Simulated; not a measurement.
# Rh4, PBE: a self-consistent calculation at fixed positions

Program: an electronic-structure code (development build), plane waves with its own PAW datasets. The cell is strained, with displaced atoms. It was generated, and needn't be a real material.

## Input

Lengths are in Å, energies in eV and positions fractional. Keys for the starting density, mixing and convergence are left out.

```yaml
crystal:
  lattice:
    - [-1.905142, 3.855121, 1.967827]
    - [1.91846, -1.897281, 3.888412]
    - [1.944568, 1.942496, 0.009554]
  atoms:
    - { symbol: Rh, position: [0.082778, 0.076641, 0.972287] }
    - { symbol: Rh, position: [0.021431, 0.485002, 0.462555] }
    - { symbol: Rh, position: [0.504427, 0.763879, 0.767327] }
    - { symbol: Rh, position: [0.49226, 0.254584, 0.249173] }
kpoints:
  mp_grid: { grid: [4, 4, 7], shift: [0.0, 0.5, 0.5] }
magnetization:
  spin_polarized: false
scf:
  occupations: { method: fermi_dirac }
  lower_state_search: "off"
hamiltonian:
  pseudopotentials: { kind: paw }
  xc: pbe
basis:
  ecutwfc: 420
```

## Result

- Free energy: -25609.9464 eV per cell, -6402.4866 eV per atom (its zero depends on the PAW datasets)
- Energy extrapolated to zero smearing: -25609.8452 eV per cell
- Valence electrons: 68
- k-points at the start of the run: 56
- Spin: not polarised

Electrons near each atom are the smooth valence density's integral over a sphere (radii in Å: Rh 1.40). The spheres may overlap, only waves up to 11 Å⁻¹ are summed, and the values aren't ionic charges.

| Atom | Electrons |
|---|---|
| Rh 1 | 16.70 |
| Rh 2 | 16.46 |
| Rh 3 | 16.24 |
| Rh 4 | 16.62 |

Long-wave Fourier components of the smooth valence density, as its integral over the cell times exp(-iG·r), in electrons:

| h k l | d, Å | Re | Im |
|---|---|---|---|
| 0 1 0 | 4.674 | -0.72 | -7.73 |
| 1 0 0 | 4.466 | -1.93 | -8.86 |
| 1 -1 0 | 3.516 | 0.51 | 2.31 |
| 1 1 0 | 3.002 | -6.40 | -8.53 |
| 1 0 1 | 2.629 | -2.30 | -4.08 |
| 0 0 1 | 2.625 | 1.20 | -0.62 |
| 0 1 1 | 2.342 | -0.67 | 2.02 |
| 0 2 0 | 2.337 | -3.60 | -3.32 |
| 1 -1 1 | 2.332 | -0.03 | 0.85 |
| 1 1 1 | 2.254 | 28.5 | -5.81 |
| 0 1 -1 | 2.239 | 29.4 | -5.93 |
| 2 0 0 | 2.233 | 26.8 | -8.41 |
| 1 -2 0 | 2.219 | 29.5 | 2.78 |
| 2 -1 0 | 2.151 | -1.33 | -1.30 |

This state isn't known to be the ground state.
